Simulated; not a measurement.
# Zr6Pd3Li2N2O6, PBE: a self-consistent calculation at fixed positions

Program: an electronic-structure code (development build), plane waves with its own PAW datasets. The cell is a stack of two films. It was generated, and needn't be a real material.

## Input

Lengths are in Å, energies in eV and positions fractional. Keys for the starting density, mixing and convergence are left out.

```yaml
crystal:
  lattice:
    - [4.046231, -0.032685, -0.005481]
    - [2.067886, -5.547775, 0.025823]
    - [-0.017505, -0.066594, 12.813399]
  atoms:
    - { symbol: Zr, position: [0.792545, 0.709208, 0.099765] }
    - { symbol: Zr, position: [0.713635, 0.831978, 0.331877] }
    - { symbol: Zr, position: [0.665325, 0.003289, 0.53511] }
    - { symbol: Zr, position: [0.095272, 0.095709, 0.162768] }
    - { symbol: Zr, position: [0.934874, 0.260514, 0.40074] }
    - { symbol: Zr, position: [0.880166, 0.458712, 0.593705] }
    - { symbol: Pd, position: [0.47496, 0.276644, 0.041624] }
    - { symbol: Pd, position: [0.383353, 0.450328, 0.256693] }
    - { symbol: Pd, position: [0.31576, 0.622327, 0.464039] }
    - { symbol: Li, position: [0.996398, 0.783826, 0.865223] }
    - { symbol: Li, position: [0.267951, 0.13855, 0.68681] }
    - { symbol: "N", position: [0.632336, 0.466243, 0.776388] }
    - { symbol: "N", position: [0.368687, 0.05517, 0.93706] }
    - { symbol: O, position: [0.099408, 0.4615, 0.774055] }
    - { symbol: O, position: [0.334225, 0.571583, 0.936419] }
    - { symbol: O, position: [0.846306, 0.586619, 0.94981] }
    - { symbol: O, position: [0.8226, 0.06312, 0.945569] }
    - { symbol: O, position: [0.620267, 0.966832, 0.781453] }
    - { symbol: O, position: [0.160176, 0.949086, 0.756272] }
kpoints:
  mp_grid: { grid: [5, 3, 2], shift: [0.5, 0.0, 0.0] }
magnetization:
  spin_polarized: false
scf:
  occupations: { method: fermi_dirac }
  lower_state_search: "off"
hamiltonian:
  pseudopotentials: { kind: paw }
  xc: pbe
basis:
  ecutwfc: 420
```

## Result

- Free energy: -50581.5294 eV per cell, -2662.1858 eV per atom (its zero depends on the PAW datasets)
- Energy extrapolated to zero smearing: -50581.2431 eV per cell
- Valence electrons: 178
- k-points at the start of the run: 16
- Spin: not polarised

Electrons near each atom are the smooth valence density's integral over a sphere (radii in Å: Zr 1.40, Pd 1.40, Li 1.40, N 1.02, O 0.95). The spheres may overlap, only waves up to 11 Å⁻¹ are summed, and the values aren't ionic charges.

| Atom | Electrons |
|---|---|
| Zr 1 | 10.00 |
| Zr 2 | 10.06 |
| Zr 3 | 10.09 |
| Zr 4 | 9.99 |
| Zr 5 | 10.20 |
| Zr 6 | 10.06 |
| Pd 7 | 17.61 |
| Pd 8 | 17.24 |
| Pd 9 | 17.42 |
| Li 10 | 5.03 |
| Li 11 | 4.82 |
| N 12 | 4.15 |
| N 13 | 4.31 |
| O 14 | 5.35 |
| O 15 | 5.38 |
| O 16 | 5.46 |
| O 17 | 5.47 |
| O 18 | 5.32 |
| O 19 | 5.37 |

Long-wave Fourier components of the smooth valence density, as its integral over the cell times exp(-iG·r), in electrons:

| h k l | d, Å | Re | Im |
|---|---|---|---|
| 0 0 1 | 12.813 | 3.75 | -15.0 |
| 0 0 2 | 6.406 | 15.1 | 7.54 |
| 0 1 0 | 5.531 | -16.3 | -6.65 |
| 0 1 1 | 5.097 | 2.80 | -1.93 |
| 0 1 -1 | 5.059 | 10.4 | -19.8 |
| 0 0 3 | 4.271 | -3.04 | -7.85 |
| 0 1 2 | 4.208 | -14.2 | -2.91 |
| 0 1 -2 | 4.165 | 10.2 | 2.98 |
| 1 1 0 | 3.820 | -0.63 | 21.0 |
| 1 0 0 | 3.780 | -11.5 | -0.59 |
| 1 1 1 | 3.661 | 1.24 | 2.92 |
| 1 1 -1 | 3.659 | -18.6 | 20.2 |
| 1 0 -1 | 3.632 | -1.64 | -8.93 |
| 1 0 1 | 3.619 | -11.4 | 10.3 |

This state isn't known to be the ground state.
